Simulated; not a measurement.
# GaNi2Hf, a composed functional +U: a self-consistent calculation at fixed positions

Program: an electronic-structure code (development build), plane waves with its own PAW datasets. The cell is disordered. It was generated, and needn't be a real material.

## Input

Lengths are in Å, energies in eV and positions fractional. Keys for the starting density, mixing and convergence are left out.

```yaml
crystal:
  lattice:
    - [3.622163, 0.256378, -0.669474]
    - [0.075056, 4.256285, 0.037144]
    - [-0.297076, -1.693488, 3.900923]
  atoms:
    - { symbol: Ga, position: [0.771637, 0.897965, 0.045666] }
    - { symbol: Ni, position: [0.195073, 0.24003, 0.017392] }
    - { symbol: Ni, position: [0.886907, 0.397434, 0.54682] }
    - { symbol: Hf, position: [0.395505, 0.857725, 0.448976] }
kpoints:
  mp_grid: { grid: [5, 5, 5], shift: [0.5, 0.5, 0.5] }
magnetization:
  spin_polarized: false
scf:
  occupations: { method: fermi_dirac, width: 0.0247 }
  lower_state_search: "off"
hamiltonian:
  pseudopotentials: { kind: paw }
  xc:
    exchange: { pbe: { weight: 1.0, kappa: 0.733, mu: 0.207 } }
    correlation: pbesol
  hubbard:
    projectors: all-electron-ortho-atomic
    sites: [{ species: Ni, l: d, u_eff: 4.17 }]
basis:
  ecutwfc: 420
```

## Result

- Free energy: -31171.6193 eV per cell, -7792.9048 eV per atom (its zero depends on the PAW datasets)
- Energy extrapolated to zero smearing: -31171.6174 eV per cell
- Valence electrons: 75
- k-points at the start of the run: 63
- Spin: not polarised

Electrons near each atom are the smooth valence density's integral over a sphere (radii in Å: Ga 1.40, Ni 1.38, Hf 1.40). The spheres may overlap, only waves up to 11 Å⁻¹ are summed, and the values aren't ionic charges.

| Atom | Electrons |
|---|---|
| Ga 1 | 12.78 |
| Ni 2 | 17.99 |
| Ni 3 | 17.88 |
| Hf 4 | 24.19 |

Eigenvalues of the Hubbard occupation matrices (for one spin):

- Ni 2 3d: 0.86 0.90 0.91 0.91 0.93
- Ni 3 3d: 0.84 0.91 0.91 0.92 0.94

Long-wave Fourier components of the smooth valence density, as the integral over the cell of the density times exp(-iG·r), in electrons:

| h k l | d, Å | Re | Im |
|---|---|---|---|
| 0 1 0 | 3.918 | 9.68 | -2.48 |
| 0 0 1 | 3.801 | -8.48 | -6.41 |
| 1 0 0 | 3.563 | 2.29 | -6.13 |
| 0 1 -1 | 3.472 | 1.08 | -5.01 |
| 1 0 -1 | 2.999 | 13.6 | -9.14 |
| 1 1 -1 | 2.799 | -13.2 | 28.3 |
| 1 -1 0 | 2.662 | -9.97 | 12.5 |
| 1 1 0 | 2.611 | -18.8 | -25.8 |
| 1 0 1 | 2.326 | 3.04 | 2.50 |
| 0 1 1 | 2.320 | 12.8 | -18.4 |
| 1 -1 1 | 2.260 | 43.0 | 4.16 |
| 1 -1 -1 | 2.108 | 34.7 | 7.51 |
| 0 2 -1 | 2.099 | -11.8 | -19.1 |
| 0 1 -2 | 2.045 | 13.9 | -10.7 |

This state isn't known to be the ground state. Spin polarisation was switched off, and a magnetic state may lie much lower.
